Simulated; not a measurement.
# NdO2Gd2, PBE: a self-consistent calculation at fixed positions

Program: an electronic-structure code (development build), plane waves with its own PAW datasets. The cell is a known structure type with other elements put in, then strained and with its atoms displaced. It was generated, and needn't be a real material.

## Input

Lengths are in Å, energies in eV and positions fractional. Keys for the starting density, mixing and convergence are left out.

```yaml
crystal:
  lattice:
    - [4.00841, 0.00997, 0.011357]
    - [-1.995571, 3.509166, -0.015443]
    - [0.020099, -0.019954, 7.145537]
  atoms:
    - { symbol: Nd, position: [0.002211, 0.005304, 0.995114] }
    - { symbol: O, position: [0.329751, 0.670731, 0.622117] }
    - { symbol: O, position: [0.670042, 0.336399, 0.380258] }
    - { symbol: Gd, position: [0.317496, 0.654145, 0.289793] }
    - { symbol: Gd, position: [0.67323, 0.359836, 0.709389] }
kpoints:
  mp_grid: { grid: [5, 5, 3], shift: [0.0, 0.5, 0.5] }
magnetization:
  spin_polarized: false
scf:
  occupations: { method: fermi_dirac }
  lower_state_search: "off"
hamiltonian:
  pseudopotentials: { kind: paw }
  xc: pbe
basis:
  ecutwfc: 420
```

## Result

- Free energy: -27118.6247 eV per cell, -5423.7249 eV per atom (its zero depends on the PAW datasets)
- Energy extrapolated to zero smearing: -27117.7521 eV per cell
- Valence electrons: 62
- k-points at the start of the run: 38
- Spin: not polarised

Electrons near each atom are the smooth valence density's integral over a sphere (radii in Å: Nd 1.40, O 0.95, Gd 1.40). The spheres may overlap, only waves up to 11 Å⁻¹ are summed, and the values aren't ionic charges.

| Atom | Electrons |
|---|---|
| Nd 1 | 11.76 |
| O 2 | 5.60 |
| O 3 | 5.60 |
| Gd 4 | 15.98 |
| Gd 5 | 16.01 |

Long-wave Fourier components of the smooth valence density, as its integral over the cell times exp(-iG·r), in electrons:

| h k l | d, Å | Re | Im |
|---|---|---|---|
| 0 0 1 | 7.145 | -4.33 | 0.41 |
| 0 0 2 | 3.573 | -12.5 | 0.39 |
| 0 1 0 | 3.514 | -11.5 | 0.48 |
| 1 0 0 | 3.489 | -7.39 | -0.41 |
| 1 -1 0 | 3.474 | -8.14 | -0.76 |
| 0 1 -1 | 3.160 | 2.12 | 0.06 |
| 0 1 1 | 3.146 | 24.9 | -0.79 |
| 1 0 1 | 3.138 | -0.96 | -0.48 |
| 1 -1 1 | 3.134 | 26.2 | 1.93 |
| 1 0 -1 | 3.133 | 25.9 | 0.24 |
| 1 -1 -1 | 3.115 | -0.55 | -0.98 |
| 0 1 -2 | 2.512 | 14.2 | -1.22 |
| 1 -1 2 | 2.500 | 11.0 | 0.43 |
| 1 0 2 | 2.499 | 12.4 | 0.83 |

This state isn't known to be the ground state.
